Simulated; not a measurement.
# S2, a composed functional: a self-consistent calculation at fixed positions

Program: an electronic-structure code (development build), plane waves with its own PAW datasets. The system is an isolated atom, molecule or cluster in a periodic box.

## Input

Lengths are in Å, energies in eV and positions fractional. Keys for the starting density, mixing and convergence are left out.

```yaml
crystal:
  lattice:
    - [11.712441, 0.0, 0.0]
    - [0.0, 14.501244, 0.0]
    - [0.0, 0.0, 9.445306]
  atoms:
    - { symbol: S, position: [0.015547, 0.334246, 0.898925] }
    - { symbol: S, position: [0.979883, 0.510727, 0.970329] }
kpoints:
  mp_grid: { grid: [1, 1, 1], shift: [0.0, 0.0, 0.0] }
magnetization:
  spin_polarized: false
scf:
  occupations: { method: gaussian, width: 0.2659 }
  lower_state_search: "off"
hamiltonian:
  pseudopotentials: { kind: paw }
  xc: { exchange: { pbe: 0.13, rpbe: 0.87 }, correlation: lyp }
basis:
  ecutwfc: 420
```

## Result

- Free energy: -1808.9962 eV per cell, -904.4981 eV per atom (its zero depends on the PAW datasets)
- Energy extrapolated to zero smearing: -1808.8461 eV per cell
- Valence electrons: 12
- k-points at the start of the run: 1
- Spin: not polarised

Electrons near each atom are the smooth valence density's integral over a sphere (radii in Å: S 1.32). The spheres may overlap, only waves up to 11 Å⁻¹ are summed, and the values aren't ionic charges.

| Atom | Electrons |
|---|---|
| S 1 | 4.70 |
| S 2 | 4.70 |

Long-wave Fourier components of the smooth valence density, as its integral over the cell times exp(-iG·r), in electrons:

| h k l | d, Å | Re | Im |
|---|---|---|---|
| 0 1 0 | 14.501 | -8.71 | -4.61 |
| 1 0 0 | 11.712 | 11.2 | 0.16 |
| 0 0 1 | 9.445 | 9.74 | 4.24 |
| 1 1 0 | 9.112 | -8.60 | -4.72 |
| 1 -1 0 | 9.112 | -7.64 | 3.91 |
| 0 1 1 | 7.915 | -4.70 | -5.90 |
| 0 1 -1 | 7.915 | -9.89 | -0.76 |
| 1 0 1 | 7.352 | 9.27 | 4.19 |
| 1 0 -1 | 7.352 | 8.93 | -3.74 |
| 0 2 0 | 7.251 | 2.64 | 3.88 |
| 1 1 1 | 6.558 | -4.77 | -6.16 |
| 1 1 -1 | 6.558 | -9.56 | -0.87 |
| 1 -1 1 | 6.558 | -8.90 | 0.55 |
| 1 -1 -1 | 6.558 | -3.99 | 4.86 |

This state isn't known to be the ground state.
